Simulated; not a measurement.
# PtSn2, r2SCAN: a self-consistent calculation at fixed positions

Program: an electronic-structure code (development build), plane waves with its own PAW datasets. The cell is strained, with displaced atoms. It was generated, and needn't be a real material.

## Input

Lengths are in Å, energies in eV and positions fractional. Keys for the starting density, mixing and convergence are left out.

```yaml
crystal:
  lattice:
    - [-0.018426, 3.368905, 3.287997]
    - [3.159178, 0.054961, 3.214609]
    - [3.211447, 3.347786, 0.002693]
  atoms:
    - { symbol: Pt, position: [0.026253, 0.998777, 0.987101] }
    - { symbol: Sn, position: [0.296026, 0.208475, 0.24626] }
    - { symbol: Sn, position: [0.719227, 0.739406, 0.746975] }
kpoints:
  mp_grid: { grid: [5, 5, 5], shift: [0.5, 0.0, 0.0] }
magnetization:
  spin_polarized: false
scf:
  occupations: { method: gaussian, width: 0.0612 }
  lower_state_search: "off"
hamiltonian:
  pseudopotentials: { kind: paw }
  xc: r2scan
basis:
  ecutwfc: 500
```

## Result

- Free energy: -24615.1170 eV per cell, -8205.0390 eV per atom (its zero depends on the PAW datasets)
- Energy extrapolated to zero smearing: -24615.1164 eV per cell
- Valence electrons: 46
- k-points at the start of the run: 63
- Spin: not polarised

Electrons near each atom are the smooth valence density's integral over a sphere (radii in Å: Pt 1.40, Sn 1.40). The spheres may overlap, only waves up to 11 Å⁻¹ are summed, and the values aren't ionic charges.

| Atom | Electrons |
|---|---|
| Pt 1 | 17.11 |
| Sn 2 | 12.24 |
| Sn 3 | 12.27 |

Long-wave Fourier components of the smooth valence density, as its integral over the cell times exp(-iG·r), in electrons:

| h k l | d, Å | Re | Im |
|---|---|---|---|
| 1 0 0 | 3.804 | 8.36 | -1.95 |
| 1 1 1 | 3.774 | 15.7 | -0.64 |
| 0 0 1 | 3.773 | 13.0 | 1.06 |
| 0 1 0 | 3.691 | 14.7 | 0.39 |
| 1 0 1 | 3.330 | -5.31 | -0.54 |
| 1 1 0 | 3.249 | -5.55 | -3.81 |
| 0 1 1 | 3.194 | -5.31 | -2.11 |
| 2 1 1 | 2.353 | 19.7 | -0.92 |
| 1 1 2 | 2.317 | 20.3 | 2.00 |
| 1 0 -1 | 2.303 | 19.7 | -2.78 |
| 0 1 -1 | 2.299 | 20.1 | 1.17 |
| 1 -1 0 | 2.293 | 19.1 | -3.81 |
| 1 2 1 | 2.253 | 19.3 | 3.07 |
| 2 1 2 | 2.010 | 2.34 | -1.44 |

This state isn't known to be the ground state.
